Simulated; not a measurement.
# NaCrS2, PBEsol: a self-consistent calculation at fixed positions

Program: an electronic-structure code (development build), plane waves with its own PAW datasets. The cell matches entry 9012108 of the Crystallography Open Database, at 1.047 times its volume per atom.

## Input

Lengths are in Å, energies in eV and positions fractional. Keys for the starting density, mixing and convergence are left out.

```yaml
crystal:
  lattice:
    - [3.611118, 0.0, 0.0]
    - [-1.805559, 3.127327, 0.0]
    - [-1.805559, 1.042442, 6.554868]
  atoms:
    - { symbol: Na, position: [0.5, 0.5, 0.5] }
    - { symbol: Cr, position: [0.0, 0.0, 0.0] }
    - { symbol: S, position: [0.2667, 0.7333, 0.8001] }
    - { symbol: S, position: [0.7333, 0.2667, 0.1999] }
kpoints:
  mp_grid: { grid: [6, 6, 3], shift: [0.5, 0.5, 0.5] }
magnetization:
  spin_polarized: false
scf:
  occupations: { method: fermi_dirac }
  lower_state_search: "off"
hamiltonian:
  pseudopotentials: { kind: paw }
  xc: pbesol
basis:
  ecutwfc: 420
```

## Result

- Free energy: -6597.3385 eV per cell, -1649.3346 eV per atom (its zero depends on the PAW datasets)
- Energy extrapolated to zero smearing: -6597.2306 eV per cell
- Valence electrons: 35
- k-points at the start of the run: 33
- Spin: not polarised

Electrons near each atom are the smooth valence density's integral over a sphere (radii in Å: Na 1.40, Cr 1.40, S 1.32). The spheres may overlap, only waves up to 11 Å⁻¹ are summed, and the values aren't ionic charges.

| Atom | Electrons |
|---|---|
| Na 1 | 8.29 |
| Cr 2 | 13.27 |
| S 3 | 5.34 |
| S 4 | 5.34 |

Long-wave Fourier components of the smooth valence density, as its integral over the cell times exp(-iG·r), in electrons:

| h k l | d, Å | Re | Im |
|---|---|---|---|
| 0 0 1 | 6.555 | 7.59 | 0.00 |
| 0 0 2 | 3.277 | 11.7 | 0.00 |
| 0 1 0 | 3.088 | 2.22 | 0.00 |
| 1 0 0 | 3.088 | 2.22 | 0.00 |
| 1 -1 -1 | 3.088 | 2.22 | 0.00 |
| 0 1 1 | 2.980 | 10.8 | 0.00 |
| 1 -1 0 | 2.980 | 10.8 | 0.00 |
| 1 0 -1 | 2.980 | 10.8 | 0.00 |
| 1 0 1 | 2.639 | 18.4 | 0.00 |
| 1 -1 -2 | 2.639 | 18.4 | 0.00 |
| 0 1 -1 | 2.639 | 18.4 | 0.00 |
| 1 -1 1 | 2.448 | 0.29 | 0.00 |
| 0 1 2 | 2.448 | 0.29 | 0.00 |
| 1 0 -2 | 2.448 | 0.29 | 0.00 |

This state isn't known to be the ground state.
